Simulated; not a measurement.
# F6CdPd, PBE with spin-orbit coupling: a self-consistent calculation at fixed positions

Program: an electronic-structure code (development build), plane waves with its own PAW datasets. The cell matches entry 1537401 of the Crystallography Open Database, at 0.994 times its volume per atom.

## Input

Lengths are in Å, energies in eV and positions fractional. Keys for the starting density, mixing and convergence are left out.

```yaml
crystal:
  lattice:
    - [5.070428, 0.0, 0.0]
    - [-2.535214, 4.39112, 0.0]
    - [-2.535214, 1.463707, 4.787632]
  atoms:
    - { symbol: F, position: [0.25, 0.083, 0.751] }
    - { symbol: F, position: [0.917, 0.416, 0.751] }
    - { symbol: F, position: [0.584, 0.75, 0.751] }
    - { symbol: F, position: [0.75, 0.917, 0.249] }
    - { symbol: F, position: [0.083, 0.584, 0.249] }
    - { symbol: F, position: [0.416, 0.25, 0.249] }
    - { symbol: Cd, position: [0.5, 0.5, 0.5] }
    - { symbol: Pd, position: [0.0, 0.0, 0.0], spin: 1, spin_axis: [-0.45177, 0.26083, 0.85315] }
kpoints:
  mp_grid: { grid: [4, 4, 4], shift: [0.0, 0.0, 0.5] }
magnetization:
  noncollinear: true
  spin_orbit: true
scf:
  occupations: { method: fermi_dirac, width: 0.0141 }
hamiltonian:
  pseudopotentials: { kind: paw_fr }
  xc: pbe
basis:
  ecutwfc: 420
```

## Result

- Free energy: -20077.3843 eV per cell, -2509.6730 eV per atom (its zero depends on the PAW datasets)
- Energy extrapolated to zero smearing: -20077.3843 eV per cell
- Valence electrons: 80
- k-points at the start of the run: 32
- Spin: spinor wavefunctions, with every site's spin moment under 0.01 μB

Electrons near each atom are the smooth valence density's integral over a sphere (radii in Å: F 0.96, Cd 1.40, Pd 1.40). The spheres may overlap, only waves up to 11 Å⁻¹ are summed, and the values aren't ionic charges.

| Atom | Electrons |
|---|---|
| F 1 | 6.65 |
| F 2 | 6.65 |
| F 3 | 6.65 |
| F 4 | 6.65 |
| F 5 | 6.65 |
| F 6 | 6.65 |
| Cd 7 | 19.07 |
| Pd 8 | 17.09 |

Long-wave Fourier components of the smooth valence density, as its integral over the cell times exp(-iG·r), in electrons:

| h k l | d, Å | Re | Im |
|---|---|---|---|
| 0 0 1 | 4.788 | -1.78 | 0.00 |
| 0 1 0 | 4.199 | -2.04 | 0.00 |
| 1 0 0 | 4.199 | -2.04 | 0.00 |
| 1 -1 -1 | 4.199 | -2.04 | 0.00 |
| 0 1 1 | 3.746 | 28.1 | 0.00 |
| 1 0 -1 | 3.746 | 28.1 | 0.00 |
| 1 -1 0 | 3.746 | 28.1 | 0.00 |
| 1 0 1 | 2.780 | 23.3 | 0.00 |
| 1 -1 -2 | 2.780 | 23.3 | 0.00 |
| 0 1 -1 | 2.780 | 23.3 | 0.00 |
| 1 1 0 | 2.535 | 7.08 | 0.00 |
| 1 -2 -1 | 2.535 | 7.08 | 0.00 |
| 2 -1 -1 | 2.535 | 7.08 | 0.00 |
| 0 1 2 | 2.404 | -2.11 | 0.00 |

This state isn't known to be the ground state.
